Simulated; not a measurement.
# NOCl, PBE: a self-consistent calculation at fixed positions

Program: an electronic-structure code (development build), plane waves with its own PAW datasets. The system is an isolated atom, molecule or cluster in a periodic box.

## Input

Lengths are in Å, energies in eV and positions fractional. Keys for the starting density, mixing and convergence are left out.

```yaml
crystal:
  lattice:
    - [11.977037, 0.0, 0.0]
    - [0.0, 11.977037, 0.0]
    - [0.0, 0.0, 11.977037]
  atoms:
    - { symbol: "N", position: [0.5, 0.5, 0.5] }
    - { symbol: O, position: [0.575954083, 0.5, 0.552691665] }
    - { symbol: Cl, position: [0.387416807, 0.5, 0.578102397] }
kpoints:
  mp_grid: { grid: [1, 1, 1], shift: [0.0, 0.0, 0.0] }
magnetization:
  spin_polarized: false
scf:
  occupations: { method: fermi_dirac }
  lower_state_search: "off"
hamiltonian:
  pseudopotentials: { kind: paw }
  xc: pbe
basis:
  ecutwfc: 420
```

## Result

- Free energy: -2027.3223 eV per cell, -675.7741 eV per atom (its zero depends on the PAW datasets)
- Energy extrapolated to zero smearing: -2027.3223 eV per cell
- Valence electrons: 18
- k-points at the start of the run: 1
- Spin: not polarised

Electrons near each atom are the smooth valence density's integral over a sphere (radii in Å: N 1.02, O 0.95, Cl 1.28). The spheres may overlap, only waves up to 11 Å⁻¹ are summed, and the values aren't ionic charges.

| Atom | Electrons |
|---|---|
| N 1 | 6.09 |
| O 2 | 6.22 |
| Cl 3 | 6.54 |

Long-wave Fourier components of the smooth valence density, as its integral over the cell times exp(-iG·r), in electrons:

| h k l | d, Å | Re | Im |
|---|---|---|---|
| 0 0 1 | 11.977 | -16.3 | 5.04 |
| 0 1 0 | 11.977 | -17.4 | 0.00 |
| 1 0 0 | 11.977 | -15.1 | -1.65 |
| 0 1 1 | 8.469 | 15.7 | -4.85 |
| 0 1 -1 | 8.469 | 15.7 | 4.85 |
| 1 0 1 | 8.469 | 14.8 | -2.76 |
| 1 0 -1 | 8.469 | 12.7 | 5.10 |
| 1 1 0 | 8.469 | 14.6 | 1.50 |
| 1 -1 0 | 8.469 | 14.6 | 1.50 |
| 1 1 1 | 6.915 | -14.3 | 2.73 |
| 1 1 -1 | 6.915 | -12.3 | -4.84 |
| 1 -1 1 | 6.915 | -14.3 | 2.73 |
| 1 -1 -1 | 6.915 | -12.3 | -4.84 |
| 0 0 2 | 5.989 | 11.9 | -8.15 |

This state isn't known to be the ground state.
